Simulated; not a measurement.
# Nb6Pb2, r2SCAN: a self-consistent calculation at fixed positions

Program: an electronic-structure code (development build), plane waves with its own PAW datasets. The cell is strained, with displaced atoms. It was generated, and needn't be a real material.

## Input

Lengths are in Å, energies in eV and positions fractional. Keys for the starting density, mixing and convergence are left out.

```yaml
crystal:
  lattice:
    - [5.033826, 0.072641, 0.107888]
    - [0.072641, 5.118752, -0.087261]
    - [0.107888, -0.087261, 5.133437]
  atoms:
    - { symbol: Nb, position: [0.243947, 0.007693, 0.506207] }
    - { symbol: Nb, position: [0.503138, 0.754707, 0.006317] }
    - { symbol: Nb, position: [0.752096, 0.007985, 0.503144] }
    - { symbol: Nb, position: [0.50273, 0.257018, 0.992181] }
    - { symbol: Nb, position: [0.0044, 0.488179, 0.748358] }
    - { symbol: Nb, position: [0.004241, 0.486238, 0.250546] }
    - { symbol: Pb, position: [0.009897, 0.000619, 0.012044] }
    - { symbol: Pb, position: [0.517375, 0.505491, 0.510749] }
kpoints:
  mp_grid: { grid: [4, 4, 4], shift: [0.5, 0.0, 0.0] }
magnetization:
  spin_polarized: false
scf:
  occupations: { method: cold, width: 0.0165 }
  lower_state_search: "off"
hamiltonian:
  pseudopotentials: { kind: paw }
  xc: r2scan
basis:
  ecutwfc: 500
```

## Result

- Free energy: -51220.9426 eV per cell, -6402.6178 eV per atom (its zero depends on the PAW datasets)
- Energy extrapolated to zero smearing: -51220.9425 eV per cell
- Valence electrons: 106
- k-points at the start of the run: 32
- Spin: not polarised

Electrons near each atom are the smooth valence density's integral over a sphere (radii in Å: Nb 1.40, Pb 1.40). The spheres may overlap, only waves up to 11 Å⁻¹ are summed, and the values aren't ionic charges.

| Atom | Electrons |
|---|---|
| Nb 1 | 11.78 |
| Nb 2 | 11.72 |
| Nb 3 | 11.79 |
| Nb 4 | 11.75 |
| Nb 5 | 11.74 |
| Nb 6 | 11.74 |
| Pb 7 | 12.71 |
| Pb 8 | 12.70 |

Long-wave Fourier components of the smooth valence density, as its integral over the cell times exp(-iG·r), in electrons:

| h k l | d, Å | Re | Im |
|---|---|---|---|
| 0 0 1 | 5.128 | -0.19 | 0.62 |
| 0 1 0 | 5.115 | -0.09 | -2.33 |
| 1 0 0 | 5.029 | 0.57 | 0.34 |
| 0 1 -1 | 3.686 | 0.67 | 1.34 |
| 1 0 1 | 3.670 | 0.78 | -2.62 |
| 1 1 0 | 3.640 | 1.84 | -2.80 |
| 0 1 1 | 3.560 | 1.94 | -0.33 |
| 1 -1 0 | 3.534 | 1.97 | 0.60 |
| 1 0 -1 | 3.515 | 0.68 | 0.11 |
| 1 -1 1 | 2.987 | 0.69 | 0.05 |
| 1 1 1 | 2.977 | -0.65 | 0.56 |
| 1 1 -1 | 2.959 | 0.39 | 0.62 |
| 1 -1 -1 | 2.838 | -0.88 | 0.12 |
| 0 0 2 | 2.564 | 23.6 | -2.40 |

This state isn't known to be the ground state.
